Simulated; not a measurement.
# Bi6Ag6K12, r2SCAN: a self-consistent calculation at fixed positions

Program: an electronic-structure code (development build), plane waves with its own PAW datasets. The cell is a slab in vacuum. It was generated, and needn't be a real material.

## Input

Lengths are in Å, energies in eV and positions fractional. Keys for the starting density, mixing and convergence are left out.

```yaml
crystal:
  lattice:
    - [6.720628, 0.0, 0.0]
    - [0.064821, -6.26808, 0.0]
    - [0.0, 0.0, 30.790196]
  atoms:
    - { symbol: Bi, position: [0.343122, 0.758839, 0.145622] }
    - { symbol: Bi, position: [0.564215, 0.771994, 0.35005] }
    - { symbol: Bi, position: [0.774457, 0.766196, 0.559971] }
    - { symbol: Bi, position: [0.780864, 0.30652, 0.0201] }
    - { symbol: Bi, position: [0.981972, 0.249448, 0.221806] }
    - { symbol: Bi, position: [0.207404, 0.219163, 0.440608] }
    - { symbol: Ag, position: [0.559564, 0.01472, 0.07509] }
    - { symbol: Ag, position: [0.827243, 0.970351, 0.285209] }
    - { symbol: Ag, position: [0.973854, 0.972372, 0.511235] }
    - { symbol: Ag, position: [0.596414, 0.568511, 0.07641] }
    - { symbol: Ag, position: [0.853377, 0.48967, 0.298639] }
    - { symbol: Ag, position: [0.014023, 0.566146, 0.504346] }
    - { symbol: K, position: [0.844847, 0.749236, 0.178402] }
    - { symbol: K, position: [0.102074, 0.754442, 0.393725] }
    - { symbol: K, position: [0.350632, 0.751192, 0.590531] }
    - { symbol: K, position: [0.553855, 0.229023, 0.198929] }
    - { symbol: K, position: [0.752513, 0.278409, 0.402127] }
    - { symbol: K, position: [0.010807, 0.291981, 0.626061] }
    - { symbol: K, position: [0.11756, 0.272124, 0.116738] }
    - { symbol: K, position: [0.314166, 0.280703, 0.332385] }
    - { symbol: K, position: [0.561466, 0.247777, 0.537028] }
    - { symbol: K, position: [0.048316, 0.777321, 0.041673] }
    - { symbol: K, position: [0.273218, 0.761749, 0.255178] }
    - { symbol: K, position: [0.490055, 0.797595, 0.45319] }
kpoints:
  mp_grid: { grid: [3, 3, 1], shift: [0.5, 0.0, 0.0] }
magnetization:
  spin_polarized: false
scf:
  occupations: { method: fermi_dirac }
  lower_state_search: "off"
hamiltonian:
  pseudopotentials: { kind: paw }
  xc: r2scan
basis:
  ecutwfc: 500
```

## Result

- Free energy: -138603.4687 eV per cell, -5775.1445 eV per atom (its zero depends on the PAW datasets)
- Energy extrapolated to zero smearing: -138603.3219 eV per cell
- Valence electrons: 312
- k-points at the start of the run: 5
- Spin: not polarised

Electrons near each atom are the smooth valence density's integral over a sphere (radii in Å: Bi 1.40, Ag 1.40, K 1.40). The spheres may overlap, only waves up to 11 Å⁻¹ are summed, and the values aren't ionic charges.

| Atom | Electrons |
|---|---|
| Bi 1 | 12.93 |
| Bi 2 | 12.96 |
| Bi 3 | 13.14 |
| Bi 4 | 12.86 |
| Bi 5 | 12.97 |
| Bi 6 | 12.94 |
| Ag 7 | 17.95 |
| Ag 8 | 17.99 |
| Ag 9 | 18.24 |
| Ag 10 | 18.03 |
| Ag 11 | 17.96 |
| Ag 12 | 18.07 |
| K 13 | 7.85 |
| K 14 | 7.86 |
| K 15 | 7.86 |
| K 16 | 7.88 |
| K 17 | 7.85 |
| K 18 | 7.79 |
| K 19 | 7.84 |
| K 20 | 7.84 |
| K 21 | 7.84 |
| K 22 | 7.81 |
| K 23 | 7.85 |
| K 24 | 7.87 |

Long-wave Fourier components of the smooth valence density, as its integral over the cell times exp(-iG·r), in electrons:

| h k l | d, Å | Re | Im |
|---|---|---|---|
| 0 0 1 | 30.790 | -52.0 | -134 |
| 0 0 2 | 15.395 | 46.8 | -40.3 |
| 0 0 3 | 10.263 | -14.8 | -8.38 |
| 0 0 4 | 7.697 | 23.8 | -67.3 |
| 1 0 0 | 6.720 | 24.7 | 41.4 |
| 1 0 1 | 6.566 | -24.5 | 10.6 |
| 1 0 -1 | 6.566 | -63.2 | 10.2 |
| 0 1 0 | 6.268 | 3.92 | 18.6 |
| 1 0 2 | 6.159 | 4.03 | 14.4 |
| 1 0 -2 | 6.159 | -4.23 | -11.3 |
| 0 0 5 | 6.158 | -36.9 | -16.3 |
| 0 1 1 | 6.142 | -1.15 | -17.0 |
| 0 1 -1 | 6.142 | -9.62 | -11.0 |
| 0 1 2 | 5.805 | 10.8 | 7.38 |

This state isn't known to be the ground state.
